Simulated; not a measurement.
# MgTm, PBE: a self-consistent calculation at fixed positions

Program: an electronic-structure code (development build), plane waves with its own PAW datasets. The cell is strained, with displaced atoms. It was generated, and needn't be a real material.

## Input

Lengths are in Å, energies in eV and positions fractional. Keys for the starting density, mixing and convergence are left out.

```yaml
crystal:
  lattice:
    - [3.757691, 0.003901, -0.002179]
    - [0.003901, 3.739388, 0.001202]
    - [-0.002179, 0.001202, 3.739818]
  atoms:
    - { symbol: Mg, position: [0.044055, 0.069335, 0.985094] }
    - { symbol: Tm, position: [0.406557, 0.495053, 0.478398] }
kpoints:
  mp_grid: { grid: [5, 5, 5], shift: [0.5, 0.5, 0.5] }
magnetization:
  spin_polarized: false
scf:
  occupations: { method: fermi_dirac }
  lower_state_search: "off"
hamiltonian:
  pseudopotentials: { kind: paw }
  xc: pbe
basis:
  ecutwfc: 420
```

## Result

- Free energy: -14834.7353 eV per cell, -7417.3677 eV per atom (its zero depends on the PAW datasets)
- Energy extrapolated to zero smearing: -14834.5521 eV per cell
- Valence electrons: 33
- k-points at the start of the run: 63
- Spin: not polarised

Electrons near each atom are the smooth valence density's integral over a sphere (radii in Å: Mg 1.40, Tm 1.40). The spheres may overlap, only waves up to 11 Å⁻¹ are summed, and the values aren't ionic charges.

| Atom | Electrons |
|---|---|
| Mg 1 | 9.05 |
| Tm 2 | 20.95 |

Long-wave Fourier components of the smooth valence density, as its integral over the cell times exp(-iG·r), in electrons:

| h k l | d, Å | Re | Im |
|---|---|---|---|
| 1 0 0 | 3.758 | -7.16 | -11.9 |
| 0 0 1 | 3.740 | -9.66 | -1.65 |
| 0 1 0 | 3.739 | -10.5 | -3.86 |
| 1 1 0 | 2.653 | 17.0 | 4.13 |
| 1 0 -1 | 2.652 | 19.4 | 3.97 |
| 1 0 1 | 2.649 | 17.5 | 8.47 |
| 1 -1 0 | 2.648 | 19.0 | 8.78 |
| 0 1 1 | 2.645 | 20.6 | 0.20 |
| 0 1 -1 | 2.643 | 20.2 | -4.88 |
| 1 1 -1 | 2.164 | -7.06 | -10.2 |
| 1 1 1 | 2.164 | -4.34 | -12.1 |
| 1 -1 -1 | 2.162 | -5.55 | -4.75 |
| 1 -1 1 | 2.160 | -3.91 | -6.54 |
| 2 0 0 | 1.879 | 8.92 | 7.21 |

This state isn't known to be the ground state.
